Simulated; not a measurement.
# O8KRu4, r2SCAN: a self-consistent calculation at fixed positions

Program: an electronic-structure code (development build), plane waves with its own PAW datasets. The cell is a slab in vacuum. It was generated, and needn't be a real material.

## Input

Lengths are in Å, energies in eV and positions fractional. Keys for the starting density, mixing and convergence are left out.

```yaml
crystal:
  lattice:
    - [7.280697, 0.0, 0.0]
    - [-0.222323, 7.186181, 0.0]
    - [0.0, 0.0, 19.23065464]
  atoms:
    - { symbol: O, position: [0.419994, 0.691167, 0.45719962] }
    - { symbol: O, position: [0.323163, 0.330669, 0.50881195] }
    - { symbol: O, position: [0.676904, 0.23048, 0.55255489] }
    - { symbol: O, position: [0.731437, 0.528008, 0.49194341] }
    - { symbol: K, position: [0.051197, 0.93234, 0.50826757] }
    - { symbol: Ru, position: [0.152551, 0.509139, 0.44200263] }
    - { symbol: Ru, position: [0.494873, 0.131568, 0.48566614] }
    - { symbol: Ru, position: [0.889324, 0.387908, 0.55217136] }
    - { symbol: Ru, position: [0.588796, 0.78221, 0.53017877] }
    - { symbol: O, position: [0.968834, 0.316109, 0.4589669] }
    - { symbol: O, position: [0.68441, 0.919019, 0.4652318] }
    - { symbol: O, position: [0.124026, 0.566556, 0.54160093] }
    - { symbol: O, position: [0.448859, 0.963141, 0.55799737] }
kpoints:
  mp_grid: { grid: [3, 3, 1], shift: [0.5, 0.5, 0.0] }
magnetization:
  spin_polarized: false
scf:
  occupations: { method: fermi_dirac }
  lower_state_search: "off"
hamiltonian:
  pseudopotentials: { kind: paw }
  xc: r2scan
efield:
  axis: 3
  dipole_correction: true
  amplitude: 0.12
basis:
  ecutwfc: 500
```

## Result

- Free energy: -29632.5093 eV per cell, -2279.4238 eV per atom (its zero depends on the PAW datasets)
- Energy extrapolated to zero smearing: -29632.2919 eV per cell
- Valence electrons: 121
- k-points at the start of the run: 5
- Spin: not polarised

Electrons near each atom are the smooth valence density's integral over a sphere (radii in Å: O 0.95, K 1.40, Ru 1.40). The spheres may overlap, only waves up to 11 Å⁻¹ are summed, and the values aren't ionic charges.

| Atom | Electrons |
|---|---|
| O 1 | 5.49 |
| O 2 | 5.48 |
| O 3 | 5.64 |
| O 4 | 5.52 |
| K 5 | 7.81 |
| Ru 6 | 15.01 |
| Ru 7 | 15.35 |
| Ru 8 | 15.37 |
| Ru 9 | 16.04 |
| O 10 | 5.61 |
| O 11 | 5.74 |
| O 12 | 5.54 |
| O 13 | 5.80 |

Long-wave Fourier components of the smooth valence density, as its integral over the cell times exp(-iG·r), in electrons:

| h k l | d, Å | Re | Im |
|---|---|---|---|
| 0 0 1 | 19.231 | -116 | 2.65 |
| 0 0 2 | 9.615 | 101 | -4.89 |
| 1 0 0 | 7.277 | -8.90 | 5.61 |
| 0 1 0 | 7.186 | -12.5 | -4.93 |
| 1 0 1 | 6.806 | 2.35 | -7.04 |
| 1 0 -1 | 6.806 | 16.1 | -4.17 |
| 0 1 1 | 6.731 | 12.6 | 7.24 |
| 0 1 -1 | 6.731 | 9.80 | 1.98 |
| 0 0 3 | 6.410 | -80.6 | 6.41 |
| 1 0 2 | 5.803 | 2.34 | 8.03 |
| 1 0 -2 | 5.803 | -22.4 | 3.07 |
| 0 1 2 | 5.756 | -9.99 | -8.33 |
| 0 1 -2 | 5.756 | -5.26 | 0.86 |
| 1 -1 0 | 5.194 | -32.2 | 18.0 |

This state isn't known to be the ground state.
